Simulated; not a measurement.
# Se2Sc2, r2SCAN: a self-consistent calculation at fixed positions

Program: an electronic-structure code (development build), plane waves with its own PAW datasets. The cell is disordered. It was generated, and needn't be a real material.

## Input

Lengths are in Å, energies in eV and positions fractional. Keys for the starting density, mixing and convergence are left out.

```yaml
crystal:
  lattice:
    - [5.295769, 0.442382, -0.228804]
    - [0.271969, 3.886932, -0.057285]
    - [0.145679, -0.425964, 4.493766]
  atoms:
    - { symbol: Se, position: [0.823618, 0.347449, 0.297612] }
    - { symbol: Se, position: [0.477515, 0.39444, 0.81705] }
    - { symbol: Sc, position: [0.876328, 0.809397, 0.817135] }
    - { symbol: Sc, position: [0.289482, 0.848541, 0.329577] }
kpoints:
  mp_grid: { grid: [4, 5, 4], shift: [0.5, 0.0, 0.5] }
magnetization:
  spin_polarized: false
scf:
  occupations: { method: cold, width: 0.0225 }
  lower_state_search: "off"
hamiltonian:
  pseudopotentials: { kind: paw }
  xc: r2scan
basis:
  ecutwfc: 500
```

## Result

- Free energy: -15241.3503 eV per cell, -3810.3376 eV per atom (its zero depends on the PAW datasets)
- Energy extrapolated to zero smearing: -15241.3504 eV per cell
- Valence electrons: 54
- k-points at the start of the run: 40
- Spin: not polarised

Electrons near each atom are the smooth valence density's integral over a sphere (radii in Å: Se 1.40, Sc 1.40). The spheres may overlap, only waves up to 11 Å⁻¹ are summed, and the values aren't ionic charges.

| Atom | Electrons |
|---|---|
| Se 1 | 15.09 |
| Se 2 | 15.10 |
| Sc 3 | 9.40 |
| Sc 4 | 9.34 |

Long-wave Fourier components of the smooth valence density, as the integral over the cell of the density times exp(-iG·r), in electrons:

| h k l | d, Å | Re | Im |
|---|---|---|---|
| 1 0 0 | 5.256 | -3.41 | 8.13 |
| 0 0 1 | 4.491 | 0.95 | -0.24 |
| 0 1 0 | 3.830 | -9.99 | -4.77 |
| 1 0 -1 | 3.418 | -4.82 | 11.2 |
| 1 0 1 | 3.410 | -2.21 | -8.37 |
| 1 1 0 | 3.347 | 15.5 | -0.75 |
| 0 1 -1 | 3.078 | 0.81 | 2.86 |
| 1 -1 0 | 2.893 | -1.36 | -11.6 |
| 1 1 -1 | 2.812 | 23.3 | 13.9 |
| 0 1 1 | 2.774 | -5.40 | -2.96 |
| 2 0 0 | 2.628 | -1.21 | 18.9 |
| 1 1 1 | 2.571 | -24.0 | 6.09 |
| 1 -1 1 | 2.523 | 13.9 | 24.1 |
| 1 -1 -1 | 2.350 | 6.83 | -25.3 |

This state isn't known to be the ground state.
